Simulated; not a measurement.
# Ni2Sr4B4, a composed functional: a self-consistent calculation at fixed positions

Program: an electronic-structure code (development build), plane waves with its own PAW datasets. The cell is a slab in vacuum. It was generated, and needn't be a real material.

## Input

Lengths are in Å, energies in eV and positions fractional. Keys for the starting density, mixing and convergence are left out.

```yaml
crystal:
  lattice:
    - [5.165981, 0.0, 0.0]
    - [1.389984, -5.033702, 0.0]
    - [0.0, 0.0, 13.406091]
  atoms:
    - { symbol: Ni, position: [0.972846, 0.02568, 0.02314], spin: 2.0 }
    - { symbol: Ni, position: [0.652652, 0.364665, 0.254019], spin: 2.0 }
    - { symbol: Sr, position: [0.48485, 0.902297, 0.135613], spin: 0.0 }
    - { symbol: Sr, position: [0.160504, 0.249468, 0.363179], spin: 0.0 }
    - { symbol: Sr, position: [0.101136, 0.500765, 0.141112], spin: 0.0 }
    - { symbol: Sr, position: [0.771594, 0.828293, 0.353786], spin: 0.0 }
    - { symbol: B, position: [0.000542, 0.986386, 0.203347], spin: 0.0 }
    - { symbol: B, position: [0.674393, 0.336981, 0.437508], spin: 0.0 }
    - { symbol: B, position: [0.586707, 0.415086, 0.069166], spin: 0.0 }
    - { symbol: B, position: [0.277115, 0.730028, 0.300155], spin: 0.0 }
kpoints:
  mp_grid: { grid: [4, 4, 1], shift: [0.5, 0.5, 0.0] }
magnetization:
  spin_polarized: true
scf:
  occupations: { method: fermi_dirac }
hamiltonian:
  pseudopotentials: { kind: paw }
  xc:
    exchange: { pbe: { weight: 1.0, kappa: 1.275, mu: 0.1566 } }
    correlation: pbe
basis:
  ecutwfc: 420
```

## Result

- Free energy: -26270.8732 eV per cell, -2627.0873 eV per atom (its zero depends on the PAW datasets)
- Energy extrapolated to zero smearing: -26270.7290 eV per cell
- Valence electrons: 88
- k-points at the start of the run: 8
- Spin: collinear
- Total spin moment of the cell: about 1.6 μB

Electrons near each atom are the smooth valence density's integral over a sphere (radii in Å: Ni 1.38, Sr 1.40, B 1.15). The spheres may overlap, only waves up to 11 Å⁻¹ are summed, and the values aren't ionic charges. The spin moments are the program's own, from other spheres that don't overlap.

| Atom | Electrons | Spin moment, μB |
|---|---|---|
| Ni 1 | 17.19 | 0.08 |
| Ni 2 | 17.55 | 0.05 |
| Sr 3 | 8.30 | 0.01 |
| Sr 4 | 8.25 | 0.04 |
| Sr 5 | 8.31 | 0.01 |
| Sr 6 | 8.28 | 0.04 |
| B 7 | 2.58 | 0.01 |
| B 8 | 2.24 | 0.51 |
| B 9 | 2.27 | 0.13 |
| B 10 | 2.54 | 0.00 |

Long-wave Fourier components of the smooth valence density, as its integral over the cell times exp(-iG·r), in electrons:

| h k l | d, Å | Re | Im |
|---|---|---|---|
| 0 0 1 | 13.406 | 17.3 | -57.4 |
| 0 0 2 | 6.703 | -7.85 | -4.25 |
| 0 1 0 | 5.034 | 6.08 | -12.0 |
| 1 0 0 | 4.980 | 8.83 | 13.0 |
| 0 1 1 | 4.713 | 4.66 | 7.36 |
| 0 1 -1 | 4.713 | 21.7 | -4.67 |
| 1 0 1 | 4.668 | 21.5 | 2.34 |
| 1 0 -1 | 4.668 | 1.85 | -4.67 |
| 0 0 3 | 4.469 | 15.7 | -5.19 |
| 1 1 0 | 4.133 | 18.6 | -1.65 |
| 0 1 2 | 4.025 | 24.6 | 2.76 |
| 0 1 -2 | 4.025 | 17.3 | 6.21 |
| 1 0 2 | 3.997 | 15.0 | -6.73 |
| 1 0 -2 | 3.997 | 23.1 | -6.29 |

This state isn't known to be the ground state.
